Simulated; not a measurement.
# In8Dy8, PBE: a self-consistent calculation at fixed positions

Program: an electronic-structure code (development build), plane waves with its own PAW datasets. The cell is strained, with displaced atoms. It was generated, and needn't be a real material.

## Input

Lengths are in Å, energies in eV and positions fractional. Keys for the starting density, mixing and convergence are left out.

```yaml
crystal:
  lattice:
    - [7.458629, -0.067307, 0.22797]
    - [-0.067307, 7.09805, -0.2546]
    - [0.22797, -0.2546, 7.514897]
  atoms:
    - { symbol: In, position: [0.276745, 0.27226, 0.251668] }
    - { symbol: In, position: [0.245859, 0.248052, 0.794052] }
    - { symbol: In, position: [0.231743, 0.769763, 0.282926] }
    - { symbol: In, position: [0.238011, 0.751083, 0.77987] }
    - { symbol: In, position: [0.748679, 0.273331, 0.257725] }
    - { symbol: In, position: [0.700505, 0.284267, 0.78051] }
    - { symbol: In, position: [0.758353, 0.733408, 0.232452] }
    - { symbol: In, position: [0.726417, 0.723692, 0.746063] }
    - { symbol: Dy, position: [0.989865, 0.032452, 0.991798] }
    - { symbol: Dy, position: [0.987193, 0.023121, 0.483465] }
    - { symbol: Dy, position: [0.012549, 0.499372, 0.997557] }
    - { symbol: Dy, position: [0.015515, 0.510291, 0.530951] }
    - { symbol: Dy, position: [0.497053, 0.984039, 0.063008] }
    - { symbol: Dy, position: [0.482119, 0.944144, 0.489515] }
    - { symbol: Dy, position: [0.48204, 0.476662, 0.014096] }
    - { symbol: Dy, position: [0.504629, 0.536032, 0.501529] }
kpoints:
  mp_grid: { grid: [3, 3, 3], shift: [0.0, 0.0, 0.5] }
magnetization:
  spin_polarized: false
scf:
  occupations: { method: fermi_dirac }
  lower_state_search: "off"
hamiltonian:
  pseudopotentials: { kind: paw }
  xc: pbe
basis:
  ecutwfc: 420
```

## Result

- Free energy: -129601.5924 eV per cell, -8100.0995 eV per atom (its zero depends on the PAW datasets)
- Energy extrapolated to zero smearing: -129598.6599 eV per cell
- Valence electrons: 264
- k-points at the start of the run: 14
- Spin: not polarised

Electrons near each atom are the smooth valence density's integral over a sphere (radii in Å: In 1.40, Dy 1.40). The spheres may overlap, only waves up to 11 Å⁻¹ are summed, and the values aren't ionic charges.

| Atom | Electrons |
|---|---|
| In 1 | 11.67 |
| In 2 | 11.64 |
| In 3 | 11.72 |
| In 4 | 11.62 |
| In 5 | 11.61 |
| In 6 | 11.60 |
| In 7 | 11.63 |
| In 8 | 11.61 |
| Dy 9 | 17.97 |
| Dy 10 | 17.92 |
| Dy 11 | 18.03 |
| Dy 12 | 17.96 |
| Dy 13 | 18.01 |
| Dy 14 | 18.05 |
| Dy 15 | 18.13 |
| Dy 16 | 18.06 |

Long-wave Fourier components of the smooth valence density, as its integral over the cell times exp(-iG·r), in electrons:

| h k l | d, Å | Re | Im |
|---|---|---|---|
| 0 0 1 | 7.491 | 4.53 | -7.39 |
| 1 0 0 | 7.448 | -4.29 | -4.95 |
| 0 1 0 | 7.085 | -8.37 | 4.50 |
| 1 0 1 | 5.447 | 1.83 | 6.92 |
| 0 1 -1 | 5.334 | -1.41 | -4.68 |
| 1 -1 0 | 5.173 | 1.01 | 5.74 |
| 1 0 -1 | 5.130 | 0.68 | -8.92 |
| 1 1 0 | 5.094 | 1.72 | -9.67 |
| 0 1 1 | 4.979 | -1.78 | -27.2 |
| 1 -1 1 | 4.452 | 3.90 | -2.79 |
| 1 1 -1 | 4.229 | -4.66 | 9.08 |
| 1 1 1 | 4.196 | -1.64 | 12.8 |
| 1 -1 -1 | 4.085 | 2.22 | -7.77 |
| 0 0 2 | 3.745 | 41.7 | 1.89 |

This state isn't known to be the ground state.
